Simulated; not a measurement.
# K2LiAlO6, PBE: a self-consistent calculation at fixed positions

Program: an electronic-structure code (development build), plane waves with its own PAW datasets. The cell is a known structure type with other elements put in, at an estimated volume. It was generated, and needn't be a real material.

## Input

Lengths are in Å, energies in eV and positions fractional. Keys for the starting density, mixing and convergence are left out.

```yaml
crystal:
  lattice:
    - [0.0, 3.704284, 3.704284]
    - [3.704284, 0.0, 3.704284]
    - [3.704284, 3.704284, 0.0]
  atoms:
    - { symbol: K, position: [0.25, 0.25, 0.25] }
    - { symbol: K, position: [0.75, 0.75, 0.75] }
    - { symbol: Li, position: [0.5, 0.5, 0.5] }
    - { symbol: Al, position: [0.0, 0.0, 0.0] }
    - { symbol: O, position: [0.7689, 0.2311, 0.2311] }
    - { symbol: O, position: [0.2311, 0.7689, 0.2311] }
    - { symbol: O, position: [0.2311, 0.7689, 0.7689] }
    - { symbol: O, position: [0.7689, 0.2311, 0.7689] }
    - { symbol: O, position: [0.2311, 0.2311, 0.7689] }
    - { symbol: O, position: [0.7689, 0.7689, 0.2311] }
kpoints:
  mp_grid: { grid: [4, 4, 4], shift: [0.0, 0.0, 0.0] }
magnetization:
  spin_polarized: false
scf:
  occupations: { method: fermi_dirac }
  lower_state_search: "off"
hamiltonian:
  pseudopotentials: { kind: paw }
  xc: pbe
basis:
  ecutwfc: 420
```

## Result

- Free energy: -7214.4264 eV per cell, -721.4426 eV per atom (its zero depends on the PAW datasets)
- Energy extrapolated to zero smearing: -7214.2460 eV per cell
- Valence electrons: 60
- k-points at the start of the run: 8
- Spin: not polarised

Electrons near each atom are the smooth valence density's integral over a sphere (radii in Å: K 1.40, Li 1.40, Al 1.40, O 0.95). The spheres may overlap, only waves up to 11 Å⁻¹ are summed, and the values aren't ionic charges.

| Atom | Electrons |
|---|---|
| K 1 | 8.05 |
| K 2 | 8.05 |
| Li 3 | 3.99 |
| Al 4 | 7.02 |
| O 5 | 5.54 |
| O 6 | 5.54 |
| O 7 | 5.54 |
| O 8 | 5.54 |
| O 9 | 5.54 |
| O 10 | 5.54 |

Long-wave Fourier components of the smooth valence density, as its integral over the cell times exp(-iG·r), in electrons:

| h k l | d, Å | Re | Im |
|---|---|---|---|
| 0 0 1 | 4.277 | 2.72 | 0.00 |
| 0 1 0 | 4.277 | 2.72 | 0.00 |
| 1 0 0 | 4.277 | 2.72 | 0.00 |
| 1 1 1 | 4.277 | 2.72 | 0.00 |
| 0 1 1 | 3.704 | 1.28 | 0.00 |
| 1 0 1 | 3.704 | 1.28 | 0.00 |
| 1 1 0 | 3.704 | 1.28 | 0.00 |
| 0 1 -1 | 2.619 | 3.42 | 0.00 |
| 1 0 -1 | 2.619 | 3.42 | 0.00 |
| 1 1 2 | 2.619 | 3.42 | 0.00 |
| 1 -1 0 | 2.619 | 3.42 | 0.00 |
| 1 2 1 | 2.619 | 3.42 | 0.00 |
| 2 1 1 | 2.619 | 3.42 | 0.00 |
| 0 1 2 | 2.234 | -2.29 | 0.00 |

This state isn't known to be the ground state.
